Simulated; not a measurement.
# Cu2Si2Gd, PBE: a self-consistent calculation at fixed positions

Program: an electronic-structure code (development build), plane waves with its own PAW datasets. The cell matches entry 1537732 of the Crystallography Open Database, at 0.992 times its volume per atom.

## Input

Lengths are in Å, energies in eV and positions fractional. Keys for the starting density, mixing and convergence are left out.

```yaml
crystal:
  lattice:
    - [-1.9558497, 1.9558497, 4.98337737]
    - [1.9558497, -1.9558497, 4.98337737]
    - [1.9558497, 1.9558497, -4.98337737]
  atoms:
    - { symbol: Cu, position: [0.75, 0.25, 0.5] }
    - { symbol: Cu, position: [0.25, 0.75, 0.5] }
    - { symbol: Si, position: [0.368, 0.368, 0.0] }
    - { symbol: Si, position: [0.632, 0.632, 0.0] }
    - { symbol: Gd, position: [0.0, 0.0, 0.0] }
kpoints:
  mp_grid: { grid: [5, 5, 6], shift: [0.0, 0.0, 0.0] }
magnetization:
  spin_polarized: true
scf:
  occupations: { method: fermi_dirac, width: 0.0422 }
hamiltonian:
  pseudopotentials: { kind: paw }
  xc: pbe
basis:
  ecutwfc: 420
```

## Result

- Free energy: -23856.7587 eV per cell, -4771.3517 eV per atom (its zero depends on the PAW datasets)
- Energy extrapolated to zero smearing: -23856.7554 eV per cell
- Valence electrons: 64
- k-points at the start of the run: 48
- Spin: collinear
- Total spin moment of the cell: about 7.0 μB

Electrons near each atom are the smooth valence density's integral over a sphere (radii in Å: Cu 1.40, Si 1.40, Gd 1.40). The spheres may overlap, only waves up to 11 Å⁻¹ are summed, and the values aren't ionic charges. The spin moments are the program's own, from other spheres that don't overlap.

| Atom | Electrons | Spin moment, μB |
|---|---|---|
| Cu 1 | 19.11 | -0.01 |
| Cu 2 | 19.11 | -0.01 |
| Si 3 | 3.72 | -0.02 |
| Si 4 | 3.72 | -0.02 |
| Gd 5 | 15.80 | 6.96 |

Long-wave Fourier components of the smooth valence density, as its integral over the cell times exp(-iG·r), in electrons:

| h k l | d, Å | Re | Im |
|---|---|---|---|
| 1 1 -1 | 4.983 | -20.3 | 0.00 |
| 0 1 0 | 3.641 | 9.76 | 0.00 |
| 0 1 -1 | 3.641 | 9.77 | 0.00 |
| 1 0 0 | 3.641 | 9.76 | 0.00 |
| 1 0 -1 | 3.641 | 9.77 | 0.00 |
| 0 0 1 | 2.766 | -16.7 | 0.00 |
| 1 -1 0 | 2.766 | -16.7 | 0.00 |
| 2 1 -2 | 2.532 | 9.74 | 0.00 |
| 1 2 -2 | 2.532 | 9.74 | 0.00 |
| 1 2 -1 | 2.532 | 9.74 | 0.00 |
| 2 1 -1 | 2.532 | 9.74 | 0.00 |
| 2 2 -2 | 2.492 | 33.9 | 0.00 |
| 0 2 -1 | 2.418 | 34.1 | 0.00 |
| 1 1 0 | 2.418 | 34.1 | 0.00 |

This state isn't known to be the ground state.
